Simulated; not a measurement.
# Rh6Pb4Sb2, PBE: a self-consistent calculation at fixed positions

Program: an electronic-structure code (development build), plane waves with its own PAW datasets. The cell is a known structure type with other elements put in, then strained and with its atoms displaced. It was generated, and needn't be a real material.

## Input

Lengths are in Å, energies in eV and positions fractional. Keys for the starting density, mixing and convergence are left out.

```yaml
crystal:
  lattice:
    - [6.071217, 3.537603, 0.152281]
    - [5.992573, -3.401693, 0.039055]
    - [-0.093723, -0.095848, -5.782246]
  atoms:
    - { symbol: Rh, position: [0.945157, 0.055392, 0.986776] }
    - { symbol: Rh, position: [0.050269, 0.948184, 0.478527] }
    - { symbol: Pb, position: [0.646186, 0.989177, 0.689668] }
    - { symbol: Pb, position: [0.334926, 0.021625, 0.196937] }
    - { symbol: Pb, position: [0.002852, 0.347614, 0.691971] }
    - { symbol: Pb, position: [0.997562, 0.643354, 0.192489] }
    - { symbol: Sb, position: [0.290447, 0.71622, 0.791331] }
    - { symbol: Sb, position: [0.714844, 0.292477, 0.303203] }
    - { symbol: Rh, position: [0.420945, 0.337938, 0.998055] }
    - { symbol: Rh, position: [0.573957, 0.664552, 0.491056] }
    - { symbol: Rh, position: [0.664462, 0.583362, 0.994632] }
    - { symbol: Rh, position: [0.334717, 0.421858, 0.502276] }
kpoints:
  mp_grid: { grid: [3, 3, 3], shift: [0.5, 0.5, 0.5] }
magnetization:
  spin_polarized: false
scf:
  occupations: { method: fermi_dirac }
  lower_state_search: "off"
hamiltonian:
  pseudopotentials: { kind: paw }
  xc: pbe
basis:
  ecutwfc: 420
```

## Result

- Free energy: -99013.4355 eV per cell, -8251.1196 eV per atom (its zero depends on the PAW datasets)
- Energy extrapolated to zero smearing: -99013.3292 eV per cell
- Valence electrons: 188
- k-points at the start of the run: 14
- Spin: not polarised

Electrons near each atom are the smooth valence density's integral over a sphere (radii in Å: Rh 1.40, Pb 1.40, Sb 1.40). The spheres may overlap, only waves up to 11 Å⁻¹ are summed, and the values aren't ionic charges.

| Atom | Electrons |
|---|---|
| Rh 1 | 16.35 |
| Rh 2 | 16.45 |
| Pb 3 | 12.07 |
| Pb 4 | 12.08 |
| Pb 5 | 12.08 |
| Pb 6 | 12.09 |
| Sb 7 | 13.57 |
| Sb 8 | 13.56 |
| Rh 9 | 16.33 |
| Rh 10 | 16.39 |
| Rh 11 | 16.33 |
| Rh 12 | 16.34 |

Long-wave Fourier components of the smooth valence density, as its integral over the cell times exp(-iG·r), in electrons:

| h k l | d, Å | Re | Im |
|---|---|---|---|
| 1 0 0 | 6.069 | -9.29 | -0.76 |
| 1 1 0 | 6.029 | 29.3 | -1.79 |
| 0 1 0 | 5.956 | -10.3 | -0.77 |
| 0 0 1 | 5.778 | -1.32 | -0.63 |
| 1 0 -1 | 4.280 | -4.18 | 9.08 |
| 1 1 -1 | 4.239 | -0.75 | 0.42 |
| 0 1 1 | 4.173 | -6.29 | -7.46 |
| 0 1 -1 | 4.122 | 5.82 | -7.25 |
| 1 1 1 | 4.107 | -1.29 | -0.25 |
| 1 0 1 | 4.095 | 5.50 | 5.63 |
| 2 1 0 | 3.511 | 32.8 | -0.01 |
| 1 -1 0 | 3.468 | 24.4 | 0.72 |
| 1 2 0 | 3.445 | 31.6 | -0.32 |
| 2 1 -1 | 3.061 | -41.3 | 2.60 |

This state isn't known to be the ground state.
